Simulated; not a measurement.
# Cd, a composed functional: a self-consistent calculation at fixed positions

Program: an electronic-structure code (development build), plane waves with its own PAW datasets. The system is an isolated atom, molecule or cluster in a periodic box.

## Input

Lengths are in Å, energies in eV and positions fractional. Keys for the starting density, mixing and convergence are left out.

```yaml
crystal:
  lattice:
    - [8.939857, 0.0, 0.0]
    - [0.0, 11.903477, 0.0]
    - [0.0, 0.0, 11.253978]
  atoms:
    - { symbol: Cd, position: [0.762404, 0.188589, 0.923021] }
kpoints:
  mp_grid: { grid: [1, 1, 1], shift: [0.0, 0.0, 0.0] }
magnetization:
  spin_polarized: false
scf:
  occupations: { method: methfessel_paxton, width: 0.0158 }
  lower_state_search: "off"
hamiltonian:
  pseudopotentials: { kind: paw }
  xc:
    exchange: { pbe: { weight: 1.0, kappa: 0.969, mu: 0.138 } }
    correlation: pbe
basis:
  ecutwfc: 420
```

## Result

- Free energy: -8187.4481 eV per cell, -8187.4481 eV per atom (its zero depends on the PAW datasets)
- Energy extrapolated to zero smearing: -8187.4481 eV per cell
- Valence electrons: 20
- k-points at the start of the run: 1
- Spin: not polarised

Electrons near each atom are the smooth valence density's integral over a sphere (radii in Å: Cd 1.40). The spheres may overlap, only waves up to 11 Å⁻¹ are summed, and the values aren't ionic charges.

| Atom | Electrons |
|---|---|
| Cd 1 | 18.61 |

Long-wave Fourier components of the smooth valence density, as its integral over the cell times exp(-iG·r), in electrons:

| h k l | d, Å | Re | Im |
|---|---|---|---|
| 0 1 0 | 11.903 | 7.30 | -18.0 |
| 0 0 1 | 11.254 | 17.1 | 8.99 |
| 1 0 0 | 8.940 | 1.48 | 18.9 |
| 0 1 1 | 8.178 | 14.4 | -12.1 |
| 0 1 -1 | 8.178 | -1.83 | -18.7 |
| 1 1 0 | 7.148 | 17.6 | 5.59 |
| 1 -1 0 | 7.148 | -16.5 | 8.25 |
| 1 0 1 | 7.000 | -7.25 | 16.9 |
| 1 0 -1 | 7.000 | 9.78 | 15.6 |
| 1 1 1 | 6.034 | 12.6 | 12.7 |
| 1 1 -1 | 6.034 | 17.6 | -3.13 |
| 1 -1 1 | 6.034 | -17.9 | -0.35 |
| 1 -1 -1 | 6.034 | -10.4 | 14.5 |
| 0 2 0 | 5.952 | -12.8 | -12.4 |

This state isn't known to be the ground state.
